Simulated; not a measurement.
# Sb2Au2Na4, r2SCAN: a self-consistent calculation at fixed positions

Program: an electronic-structure code (development build), plane waves with its own PAW datasets. The cell is a known structure type with other elements put in, then strained and with its atoms displaced. It was generated, and needn't be a real material.

## Input

Lengths are in Å, energies in eV and positions fractional. Keys for the starting density, mixing and convergence are left out.

```yaml
crystal:
  lattice:
    - [4.638322, 3.714836, -0.092688]
    - [4.847664, -3.971711, 0.070698]
    - [0.013842, 0.126202, -6.119764]
  atoms:
    - { symbol: Sb, position: [0.234011, 0.791093, 0.74729] }
    - { symbol: Sb, position: [0.821628, 0.213749, 0.21586] }
    - { symbol: Au, position: [0.492664, 0.532969, 0.963205] }
    - { symbol: Au, position: [0.485328, 0.490778, 0.502852] }
    - { symbol: Na, position: [0.648613, 0.963114, 0.771246] }
    - { symbol: Na, position: [0.387797, 0.001997, 0.254414] }
    - { symbol: Na, position: [0.025839, 0.658783, 0.23448] }
    - { symbol: Na, position: [0.00922, 0.350208, 0.793727] }
kpoints:
  mp_grid: { grid: [3, 3, 3], shift: [0.0, 0.0, 0.5] }
magnetization:
  spin_polarized: false
scf:
  occupations: { method: fermi_dirac, width: 0.0425 }
  lower_state_search: "off"
hamiltonian:
  pseudopotentials: { kind: paw }
  xc: r2scan
basis:
  ecutwfc: 500
```

## Result

- Free energy: -45283.1586 eV per cell, -5660.3948 eV per atom (its zero depends on the PAW datasets)
- Energy extrapolated to zero smearing: -45283.1586 eV per cell
- Valence electrons: 104
- k-points at the start of the run: 14
- Spin: not polarised

Electrons near each atom are the smooth valence density's integral over a sphere (radii in Å: Sb 1.40, Au 1.40, Na 1.40). The spheres may overlap, only waves up to 11 Å⁻¹ are summed, and the values aren't ionic charges.

| Atom | Electrons |
|---|---|
| Sb 1 | 13.35 |
| Sb 2 | 13.10 |
| Au 3 | 17.92 |
| Au 4 | 17.85 |
| Na 5 | 8.24 |
| Na 6 | 8.20 |
| Na 7 | 8.20 |
| Na 8 | 8.22 |

Long-wave Fourier components of the smooth valence density, as the integral over the cell of the density times exp(-iG·r), in electrons:

| h k l | d, Å | Re | Im |
|---|---|---|---|
| 0 1 0 | 6.128 | -20.2 | 4.36 |
| 0 0 1 | 6.116 | 5.97 | 4.05 |
| 1 0 0 | 5.810 | -21.2 | -3.98 |
| 1 1 0 | 4.738 | 34.4 | -3.49 |
| 0 1 -1 | 4.394 | 12.9 | 4.21 |
| 1 0 1 | 4.290 | 13.6 | -2.43 |
| 0 1 1 | 4.266 | -11.8 | -3.12 |
| 1 0 -1 | 4.139 | -5.93 | 9.87 |
| 1 -1 0 | 3.837 | -7.85 | 9.63 |
| 1 1 1 | 3.757 | 2.11 | -2.51 |
| 1 1 -1 | 3.734 | -3.08 | -7.07 |
| 1 -1 1 | 3.313 | -16.6 | 11.0 |
| 1 -1 -1 | 3.190 | 8.94 | 1.18 |
| 0 2 0 | 3.064 | 14.8 | 0.13 |

This state isn't known to be the ground state.
